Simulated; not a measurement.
# MgPd, a composed functional: a self-consistent calculation at fixed positions

Program: an electronic-structure code (development build), plane waves with its own PAW datasets. The cell matches entry 1522945 of the Crystallography Open Database, at 1.071 times its volume per atom.

## Input

Lengths are in Å, energies in eV and positions fractional. Keys for the starting density, mixing and convergence are left out.

```yaml
crystal:
  lattice:
    - [3.191645, 0.0, 0.0]
    - [0.0, 3.191645, 0.0]
    - [0.0, 0.0, 3.191645]
  atoms:
    - { symbol: Mg, position: [0.0, 0.0, 0.0] }
    - { symbol: Pd, position: [0.5, 0.5, 0.5] }
kpoints:
  mp_grid: { grid: [4, 4, 4], shift: [0, 0, 0] }
magnetization:
  spin_polarized: false
scf:
  occupations: { method: fermi_dirac }
hamiltonian:
  pseudopotentials: { kind: paw }
  xc:
    exchange: pbe
    correlation: pbe
    exx: { coeff: 0.456, omega: 0.297 }
basis:
  ecutwfc: 420
```

## Result

The hybrid ran on the mesh above. Its free energy and density were then corrected to a 6×6×6 mesh, by adding the change that a PBE run showed between the two meshes.

- Free energy: -8903.4331 eV per cell, -4451.7165 eV per atom (its zero depends on the PAW datasets)
- Valence electrons: 28
- k-points at the start of the run: 10
- Spin: not polarised

Electrons near each atom are the smooth valence density's integral over a sphere (radii in Å: Mg 1.40, Pd 1.40). The spheres may overlap, only waves up to 11 Å⁻¹ are summed, and the values aren't ionic charges.

| Atom | Electrons |
|---|---|
| Mg 1 | 9.12 |
| Pd 2 | 17.38 |

Long-wave Fourier components of the smooth valence density, as its integral over the cell times exp(-iG·r), in electrons:

| h k l | d, Å | Re | Im |
|---|---|---|---|
| 0 0 1 | 3.192 | -5.01 | 0.00 |
| 0 1 0 | 3.192 | -5.01 | 0.00 |
| 1 0 0 | 3.192 | -5.01 | 0.00 |
| 0 1 1 | 2.257 | 14.9 | 0.00 |
| 0 1 -1 | 2.257 | 14.9 | 0.00 |
| 1 0 1 | 2.257 | 14.9 | 0.00 |
| 1 0 -1 | 2.257 | 14.9 | 0.00 |
| 1 1 0 | 2.257 | 14.9 | 0.00 |
| 1 -1 0 | 2.257 | 14.9 | 0.00 |
| 1 1 1 | 1.843 | -1.04 | 0.00 |
| 1 1 -1 | 1.843 | -1.04 | 0.00 |
| 1 -1 1 | 1.843 | -1.04 | 0.00 |
| 1 -1 -1 | 1.843 | -1.04 | 0.00 |
| 0 0 2 | 1.596 | 9.78 | 0.00 |

This state isn't known to be the ground state.
